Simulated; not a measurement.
# Mn2Sn4, a composed functional: a self-consistent calculation at fixed positions

Program: an electronic-structure code (development build), plane waves with its own PAW datasets. The cell matches entry 1538365 of the Crystallography Open Database, at 1.026 times its volume per atom.

## Input

Lengths are in Å, energies in eV and positions fractional. Keys for the starting density, mixing and convergence are left out.

```yaml
crystal:
  lattice:
    - [-3.35150254, 3.35150254, 2.73576607]
    - [3.35150254, -3.35150254, 2.73576607]
    - [3.35150254, 3.35150254, -2.73576607]
  atoms:
    - { symbol: Mn, position: [0.25, 0.25, 0.0] }
    - { symbol: Mn, position: [0.75, 0.75, 0.0] }
    - { symbol: Sn, position: [0.659, 0.159, 0.818] }
    - { symbol: Sn, position: [0.159, 0.341, 0.5] }
    - { symbol: Sn, position: [0.341, 0.841, 0.182] }
    - { symbol: Sn, position: [0.841, 0.659, 0.5] }
kpoints:
  mp_grid: { grid: [4, 4, 4], shift: [0.5, 0.5, 0.5] }
magnetization:
  spin_polarized: false
scf:
  occupations: { method: fermi_dirac }
  lower_state_search: "off"
hamiltonian:
  pseudopotentials: { kind: paw }
  xc: { exchange: { slater: 0.61, pbe: 0.39 }, correlation: pbe }
basis:
  ecutwfc: 420
```

## Result

- Free energy: -31299.7041 eV per cell, -5216.6173 eV per atom (its zero depends on the PAW datasets)
- Energy extrapolated to zero smearing: -31299.5700 eV per cell
- Valence electrons: 86
- k-points at the start of the run: 11
- Spin: not polarised

Electrons near each atom are the smooth valence density's integral over a sphere (radii in Å: Mn 1.40, Sn 1.40). The spheres may overlap, only waves up to 11 Å⁻¹ are summed, and the values aren't ionic charges.

| Atom | Electrons |
|---|---|
| Mn 1 | 14.39 |
| Mn 2 | 14.39 |
| Sn 3 | 12.21 |
| Sn 4 | 12.21 |
| Sn 5 | 12.21 |
| Sn 6 | 12.21 |

Long-wave Fourier components of the smooth valence density, as its integral over the cell times exp(-iG·r), in electrons:

| h k l | d, Å | Re | Im |
|---|---|---|---|
| 0 0 1 | 4.740 | 12.8 | 0.00 |
| 1 -1 0 | 4.740 | 12.8 | 0.00 |
| 1 -1 1 | 3.352 | 7.48 | 0.00 |
| 1 -1 -1 | 3.352 | 7.48 | 0.00 |
| 1 1 -1 | 2.736 | 10.3 | 0.00 |
| 0 1 1 | 2.629 | 22.0 | 0.00 |
| 0 1 -2 | 2.629 | -22.0 | 0.00 |
| 1 0 1 | 2.629 | -22.0 | 0.00 |
| 1 0 -2 | 2.629 | 22.0 | 0.00 |
| 1 -2 0 | 2.629 | -22.0 | 0.00 |
| 1 -2 1 | 2.629 | 22.0 | 0.00 |
| 2 -1 0 | 2.629 | 22.0 | 0.00 |
| 2 -1 -1 | 2.629 | -22.0 | 0.00 |
| 0 0 2 | 2.370 | 21.7 | 0.00 |

This state isn't known to be the ground state.
